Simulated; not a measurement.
# S8Br8, r2SCAN: a self-consistent calculation at fixed positions

Program: an electronic-structure code (development build), plane waves with its own PAW datasets. The cell is a slab in vacuum. It was generated, and needn't be a real material.

## Input

Lengths are in Å, energies in eV and positions fractional. Keys for the starting density, mixing and convergence are left out.

```yaml
crystal:
  lattice:
    - [4.83803, 0.0, 0.0]
    - [0.022586, -14.00822, 0.0]
    - [0.0, 0.0, 23.49220529]
  atoms:
    - { symbol: S, position: [0.666135, 0.036781, 0.63817786] }
    - { symbol: S, position: [0.621873, 0.54714, 0.51731309] }
    - { symbol: S, position: [0.098384, 0.95315, 0.5196464] }
    - { symbol: S, position: [0.15379, 0.449939, 0.6367664] }
    - { symbol: Br, position: [0.751955, 0.141802, 0.47942441] }
    - { symbol: Br, position: [0.67809, 0.644953, 0.37333329] }
    - { symbol: Br, position: [0.163268, 0.865283, 0.36182214] }
    - { symbol: Br, position: [0.277202, 0.355258, 0.47172607] }
    - { symbol: Br, position: [0.309858, 0.156102, 0.58669752] }
    - { symbol: Br, position: [0.902374, 0.654773, 0.56121116] }
    - { symbol: Br, position: [0.374124, 0.855727, 0.55499032] }
    - { symbol: Br, position: [0.80072, 0.356704, 0.58962517] }
    - { symbol: S, position: [0.005343, 0.155136, 0.40318211] }
    - { symbol: S, position: [0.381641, 0.634215, 0.45523411] }
    - { symbol: S, position: [0.876183, 0.860189, 0.45206232] }
    - { symbol: S, position: [0.492672, 0.363965, 0.39335724] }
kpoints:
  mp_grid: { grid: [4, 2, 1], shift: [0.0, 0.0, 0.0] }
magnetization:
  spin_polarized: false
scf:
  occupations: { method: fermi_dirac }
  lower_state_search: "off"
hamiltonian:
  pseudopotentials: { kind: paw }
  xc: r2scan
efield:
  axis: 3
  dipole_correction: true
  amplitude: 0.251
basis:
  ecutwfc: 500
```

## Result

- Free energy: -29580.1286 eV per cell, -1848.7580 eV per atom (its zero depends on the PAW datasets)
- Energy extrapolated to zero smearing: -29579.7872 eV per cell
- Valence electrons: 104
- k-points at the start of the run: 6
- Spin: not polarised

Electrons near each atom are the smooth valence density's integral over a sphere (radii in Å: S 1.32, Br 1.40). The spheres may overlap, only waves up to 11 Å⁻¹ are summed, and the values aren't ionic charges.

| Atom | Electrons |
|---|---|
| S 1 | 4.76 |
| S 2 | 5.11 |
| S 3 | 5.25 |
| S 4 | 4.85 |
| Br 5 | 6.03 |
| Br 6 | 5.94 |
| Br 7 | 5.89 |
| Br 8 | 6.09 |
| Br 9 | 5.82 |
| Br 10 | 6.01 |
| Br 11 | 6.18 |
| Br 12 | 5.87 |
| S 13 | 5.04 |
| S 14 | 5.03 |
| S 15 | 4.93 |
| S 16 | 5.12 |

Long-wave Fourier components of the smooth valence density, as its integral over the cell times exp(-iG·r), in electrons:

| h k l | d, Å | Re | Im |
|---|---|---|---|
| 0 0 1 | 23.492 | -87.7 | -0.36 |
| 0 1 0 | 14.008 | -0.19 | -0.35 |
| 0 1 1 | 12.032 | 7.12 | 0.27 |
| 0 1 -1 | 12.032 | -6.63 | 0.09 |
| 0 0 2 | 11.746 | 48.8 | 0.01 |
| 0 1 2 | 9.001 | -7.70 | 0.20 |
| 0 1 -2 | 9.001 | 7.41 | 1.13 |
| 0 0 3 | 7.831 | -9.50 | 1.22 |
| 0 2 0 | 7.004 | 1.03 | 1.50 |
| 0 1 3 | 6.835 | 0.66 | -1.54 |
| 0 1 -3 | 6.835 | -1.66 | -3.54 |
| 0 2 1 | 6.712 | 0.54 | 7.64 |
| 0 2 -1 | 6.712 | -0.55 | -8.76 |
| 0 2 2 | 6.016 | -2.03 | -11.9 |

This state isn't known to be the ground state.
